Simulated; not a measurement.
# EuIrPb4Si2, PBE: a self-consistent calculation at fixed positions

Program: an electronic-structure code (development build), plane waves with its own PAW datasets. The cell is a known structure type with other elements put in, then strained and with its atoms displaced. It was generated, and needn't be a real material.

## Input

Lengths are in Å, energies in eV and positions fractional. Keys for the starting density, mixing and convergence are left out.

```yaml
crystal:
  lattice:
    - [4.962197, -0.029513, -0.023968]
    - [-0.029513, 4.896298, 0.003154]
    - [-0.047257, 0.006219, 9.75075]
  atoms:
    - { symbol: Eu, position: [0.999795, 0.045157, 0.501239] }
    - { symbol: Ir, position: [0.970479, 0.007968, 9.4e-05] }
    - { symbol: Pb, position: [0.971842, 0.543461, 0.179697] }
    - { symbol: Pb, position: [0.53199, 0.97434, 0.167303] }
    - { symbol: Pb, position: [0.027079, 0.471795, 0.838108] }
    - { symbol: Pb, position: [0.540982, 0.996037, 0.839557] }
    - { symbol: Si, position: [0.468833, 0.503018, 0.366318] }
    - { symbol: Si, position: [0.49375, 0.48367, 0.656107] }
kpoints:
  mp_grid: { grid: [4, 4, 2], shift: [0.5, 0.5, 0.0] }
magnetization:
  spin_polarized: false
scf:
  occupations: { method: fermi_dirac }
  lower_state_search: "off"
hamiltonian:
  pseudopotentials: { kind: paw }
  xc: pbe
basis:
  ecutwfc: 420
```

## Result

- Free energy: -69590.3576 eV per cell, -8698.7947 eV per atom (its zero depends on the PAW datasets)
- Energy extrapolated to zero smearing: -69589.8483 eV per cell
- Valence electrons: 98
- k-points at the start of the run: 16
- Spin: not polarised

Electrons near each atom are the smooth valence density's integral over a sphere (radii in Å: Eu 1.40, Ir 1.40, Pb 1.40, Si 1.40). The spheres may overlap, only waves up to 11 Å⁻¹ are summed, and the values aren't ionic charges.

| Atom | Electrons |
|---|---|
| Eu 1 | 14.61 |
| Ir 2 | 15.90 |
| Pb 3 | 12.02 |
| Pb 4 | 12.04 |
| Pb 5 | 12.02 |
| Pb 6 | 12.07 |
| Si 7 | 2.91 |
| Si 8 | 2.94 |

Long-wave Fourier components of the smooth valence density, as its integral over the cell times exp(-iG·r), in electrons:

| h k l | d, Å | Re | Im |
|---|---|---|---|
| 0 0 1 | 9.750 | 21.8 | -0.56 |
| 1 0 0 | 4.962 | 22.0 | 6.94 |
| 0 1 0 | 4.896 | 21.8 | -1.63 |
| 0 0 2 | 4.875 | 4.07 | 1.70 |
| 1 0 -1 | 4.439 | 0.28 | 5.36 |
| 1 0 1 | 4.405 | 5.04 | 4.68 |
| 0 1 1 | 4.378 | 10.3 | 4.22 |
| 0 1 -1 | 4.373 | -0.45 | 3.98 |
| 1 -1 0 | 3.506 | -7.84 | 10.6 |
| 1 0 -2 | 3.494 | 19.3 | -0.44 |
| 1 1 0 | 3.464 | -9.56 | 2.06 |
| 1 0 2 | 3.461 | 23.6 | 0.66 |
| 0 1 2 | 3.457 | 27.2 | -6.11 |
| 0 1 -2 | 3.453 | 19.5 | -4.14 |

This state isn't known to be the ground state.
